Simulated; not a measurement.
# Ni2O5Br2Sr3, r2SCAN: a self-consistent calculation at fixed positions

Program: an electronic-structure code (development build), plane waves with its own PAW datasets. The cell is a known structure type with other elements put in, at an estimated volume. It was generated, and needn't be a real material.

## Input

Lengths are in Å, energies in eV and positions fractional. Keys for the starting density, mixing and convergence are left out.

```yaml
crystal:
  lattice:
    - [0.0, 3.896694, 0.0]
    - [3.896694, 0.0, 0.0]
    - [1.948347, 1.948347, -12.326458]
  atoms:
    - { symbol: Ni, position: [0.92295, 0.92295, 0.1541] }
    - { symbol: Ni, position: [0.07705, 0.07705, 0.8459] }
    - { symbol: O, position: [0.0, 0.0, 0.0] }
    - { symbol: O, position: [0.41182, 0.91182, 0.17636] }
    - { symbol: O, position: [0.91182, 0.41182, 0.17636] }
    - { symbol: O, position: [0.58818, 0.08818, 0.82364] }
    - { symbol: O, position: [0.08818, 0.58818, 0.82364] }
    - { symbol: Br, position: [0.79525, 0.79525, 0.4095] }
    - { symbol: Br, position: [0.20475, 0.20475, 0.5905] }
    - { symbol: Sr, position: [0.5, 0.5, 0.0] }
    - { symbol: Sr, position: [0.34453, 0.34453, 0.31094] }
    - { symbol: Sr, position: [0.65547, 0.65547, 0.68906] }
kpoints:
  mp_grid: { grid: [5, 5, 2], shift: [0.0, 0.0, 0.5] }
magnetization:
  spin_polarized: false
scf:
  occupations: { method: fermi_dirac }
  lower_state_search: "off"
hamiltonian:
  pseudopotentials: { kind: paw }
  xc: r2scan
basis:
  ecutwfc: 500
```

## Result

- Free energy: -30795.8867 eV per cell, -2566.3239 eV per atom (its zero depends on the PAW datasets)
- Energy extrapolated to zero smearing: -30795.8323 eV per cell
- Valence electrons: 110
- k-points at the start of the run: 15
- Spin: not polarised

Electrons near each atom are the smooth valence density's integral over a sphere (radii in Å: Ni 1.38, O 0.95, Br 1.40, Sr 1.40). The spheres may overlap, only waves up to 11 Å⁻¹ are summed, and the values aren't ionic charges.

| Atom | Electrons |
|---|---|
| Ni 1 | 18.09 |
| Ni 2 | 18.09 |
| O 3 | 5.66 |
| O 4 | 5.66 |
| O 5 | 5.66 |
| O 6 | 5.66 |
| O 7 | 5.66 |
| Br 8 | 6.25 |
| Br 9 | 6.25 |
| Sr 10 | 7.98 |
| Sr 11 | 8.11 |
| Sr 12 | 8.11 |

Long-wave Fourier components of the smooth valence density, as its integral over the cell times exp(-iG·r), in electrons:

| h k l | d, Å | Re | Im |
|---|---|---|---|
| 0 0 1 | 12.326 | 27.6 | 0.00 |
| 0 0 2 | 6.163 | -18.6 | 0.00 |
| 0 0 3 | 4.109 | -25.8 | 0.00 |
| 0 1 0 | 3.849 | 20.9 | 0.00 |
| 0 1 1 | 3.849 | 20.9 | 0.00 |
| 1 0 0 | 3.849 | 20.9 | 0.00 |
| 1 0 1 | 3.849 | 20.9 | 0.00 |
| 0 1 2 | 3.521 | 8.01 | 0.00 |
| 0 1 -1 | 3.521 | 8.01 | 0.00 |
| 1 0 2 | 3.521 | 8.01 | 0.00 |
| 1 0 -1 | 3.521 | 8.01 | 0.00 |
| 0 0 4 | 3.082 | -19.4 | 0.00 |
| 0 1 3 | 3.057 | -16.0 | 0.00 |
| 0 1 -2 | 3.057 | -16.0 | 0.00 |

This state isn't known to be the ground state.
